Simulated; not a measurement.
# S4GeHgCu2, r2SCAN +U: a self-consistent calculation at fixed positions

Program: an electronic-structure code (development build), plane waves with its own PAW datasets. The cell is strained, with displaced atoms. It was generated, and needn't be a real material.

## Input

Lengths are in Å, energies in eV and positions fractional. Keys for the starting density, mixing and convergence are left out.

```yaml
crystal:
  lattice:
    - [-0.042784, 5.438894, -0.044531]
    - [5.380098, -0.042784, 0.059373]
    - [2.611623, 2.740831, -5.170067]
  atoms:
    - { symbol: S, position: [0.377487, 0.401901, 0.73987] }
    - { symbol: S, position: [0.62323, 0.12596, 0.258154] }
    - { symbol: S, position: [0.84821, 0.858895, 0.742607] }
    - { symbol: S, position: [0.145537, 0.612199, 0.248391] }
    - { symbol: Ge, position: [0.530753, 0.532539, 0.977203] }
    - { symbol: Hg, position: [0.985569, 0.047705, 0.006818] }
    - { symbol: Cu, position: [0.794009, 0.256432, 0.495268] }
    - { symbol: Cu, position: [0.260429, 0.744862, 0.507248] }
kpoints:
  mp_grid: { grid: [4, 4, 4], shift: [0.5, 0.0, 0.0] }
magnetization:
  spin_polarized: true
scf:
  occupations: { method: fermi_dirac }
hamiltonian:
  pseudopotentials: { kind: paw }
  xc: r2scan
  hubbard:
    projectors: all-electron-ortho-atomic
    sites: [{ species: Cu, l: d, u: 5.83, j: 0.93 }]
basis:
  ecutwfc: 500
```

## Result

- Free energy: -35016.6993 eV per cell, -4377.0874 eV per atom (its zero depends on the PAW datasets)
- Energy extrapolated to zero smearing: -35016.6992 eV per cell
- Valence electrons: 96
- k-points at the start of the run: 32
- Spin: collinear, with every site's spin moment under 0.01 μB

Electrons near each atom are the smooth valence density's integral over a sphere (radii in Å: S 1.32, Ge 1.40, Hg 1.40, Cu 1.40). The spheres may overlap, only waves up to 11 Å⁻¹ are summed, and the values aren't ionic charges.

| Atom | Electrons |
|---|---|
| S 1 | 5.60 |
| S 2 | 5.72 |
| S 3 | 5.75 |
| S 4 | 5.51 |
| Ge 5 | 13.46 |
| Hg 6 | 18.99 |
| Cu 7 | 18.85 |
| Cu 8 | 18.89 |

Long-wave Fourier components of the smooth valence density, as the integral over the cell of the density times exp(-iG·r), in electrons:

| h k l | d, Å | Re | Im |
|---|---|---|---|
| 0 0 1 | 5.176 | -6.53 | 1.21 |
| 1 0 1 | 4.846 | 1.72 | 1.43 |
| 0 1 0 | 4.816 | 1.84 | -1.84 |
| 1 0 0 | 4.782 | 7.21 | 3.19 |
| 0 1 1 | 4.731 | 2.42 | -5.07 |
| 1 -1 0 | 3.854 | -7.22 | 12.6 |
| 1 1 1 | 3.795 | -6.61 | -1.55 |
| 1 -1 1 | 3.132 | 50.9 | 11.9 |
| 1 1 0 | 3.066 | 50.0 | -0.73 |
| 1 1 2 | 3.054 | 51.1 | -20.9 |
| 1 -1 -1 | 3.052 | 49.8 | -11.3 |
| 1 0 2 | 2.935 | 4.08 | -1.18 |
| 0 1 -1 | 2.934 | 5.84 | 0.56 |
| 1 0 -1 | 2.893 | -0.12 | 5.41 |

This state isn't known to be the ground state.
